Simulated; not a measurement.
# Bi2Ba2S8Sb2, a composed functional: a self-consistent calculation at fixed positions

Program: an electronic-structure code (development build), plane waves with its own PAW datasets. The cell is a known structure type with other elements put in, at an estimated volume. It was generated, and needn't be a real material.

## Input

Lengths are in Å, energies in eV and positions fractional. Keys for the starting density, mixing and convergence are left out.

```yaml
crystal:
  lattice:
    - [0.0, 6.591012, 0.0]
    - [7.908855, -3.295506, 0.0]
    - [1.604555, 0.0, -7.813985]
  atoms:
    - { symbol: Bi, position: [0.4535, 0.907, 0.2573] }
    - { symbol: Bi, position: [0.5465, 0.093, 0.7427] }
    - { symbol: Ba, position: [0.81908, 0.63816, 0.69226] }
    - { symbol: Ba, position: [0.18092, 0.36184, 0.30774] }
    - { symbol: S, position: [0.3411, 0.6822, 0.5497] }
    - { symbol: S, position: [0.6589, 0.3178, 0.4503] }
    - { symbol: S, position: [0.9657, 0.9314, 0.3195] }
    - { symbol: S, position: [0.0343, 0.0686, 0.6805] }
    - { symbol: S, position: [0.61098, 0.71916, 0.0688] }
    - { symbol: S, position: [0.89182, 0.28084, 0.9312] }
    - { symbol: S, position: [0.38902, 0.28084, 0.9312] }
    - { symbol: S, position: [0.10818, 0.71916, 0.0688] }
    - { symbol: Sb, position: [0.8969, 0.7938, 0.1556] }
    - { symbol: Sb, position: [0.1031, 0.2062, 0.8444] }
kpoints:
  mp_grid: { grid: [3, 3, 3], shift: [0.0, 0.0, 0.0] }
magnetization:
  spin_polarized: false
scf:
  occupations: { method: fermi_dirac }
  lower_state_search: "off"
hamiltonian:
  pseudopotentials: { kind: paw }
  xc:
    exchange: { pbe: { weight: 1.0, kappa: 0.922, mu: 0.1408 } }
    correlation: pbesol
basis:
  ecutwfc: 420
```

## Result

- Free energy: -56266.0369 eV per cell, -4019.0026 eV per atom (its zero depends on the PAW datasets)
- Energy extrapolated to zero smearing: -56265.8853 eV per cell
- Valence electrons: 128
- k-points at the start of the run: 10
- Spin: not polarised

Electrons near each atom are the smooth valence density's integral over a sphere (radii in Å: Bi 1.40, Ba 1.40, S 1.32, Sb 1.40). The spheres may overlap, only waves up to 11 Å⁻¹ are summed, and the values aren't ionic charges.

| Atom | Electrons |
|---|---|
| Bi 1 | 12.71 |
| Bi 2 | 12.71 |
| Ba 3 | 7.28 |
| Ba 4 | 7.28 |
| S 5 | 5.16 |
| S 6 | 5.16 |
| S 7 | 6.02 |
| S 8 | 6.02 |
| S 9 | 5.88 |
| S 10 | 5.88 |
| S 11 | 5.88 |
| S 12 | 5.88 |
| Sb 13 | 15.01 |
| Sb 14 | 15.01 |

Long-wave Fourier components of the smooth valence density, as its integral over the cell times exp(-iG·r), in electrons:

| h k l | d, Å | Re | Im |
|---|---|---|---|
| 0 0 1 | 7.814 | 12.6 | 0.00 |
| 0 1 0 | 7.747 | 20.3 | 0.00 |
| 0 1 1 | 6.155 | 35.9 | 0.00 |
| 1 0 0 | 6.065 | 6.91 | 0.00 |
| 1 -1 0 | 6.065 | 6.91 | 0.00 |
| 0 1 -1 | 5.020 | -28.2 | 0.00 |
| 1 0 1 | 4.985 | 9.65 | 0.00 |
| 1 -1 -1 | 4.985 | 9.65 | 0.00 |
| 1 0 -1 | 4.618 | 11.4 | 0.00 |
| 1 -1 1 | 4.618 | 11.4 | 0.00 |
| 1 1 0 | 4.065 | -17.1 | 0.00 |
| 1 -2 0 | 4.065 | -17.1 | 0.00 |
| 0 0 2 | 3.907 | -24.1 | 0.00 |
| 0 2 0 | 3.874 | -25.6 | 0.00 |

This state isn't known to be the ground state.
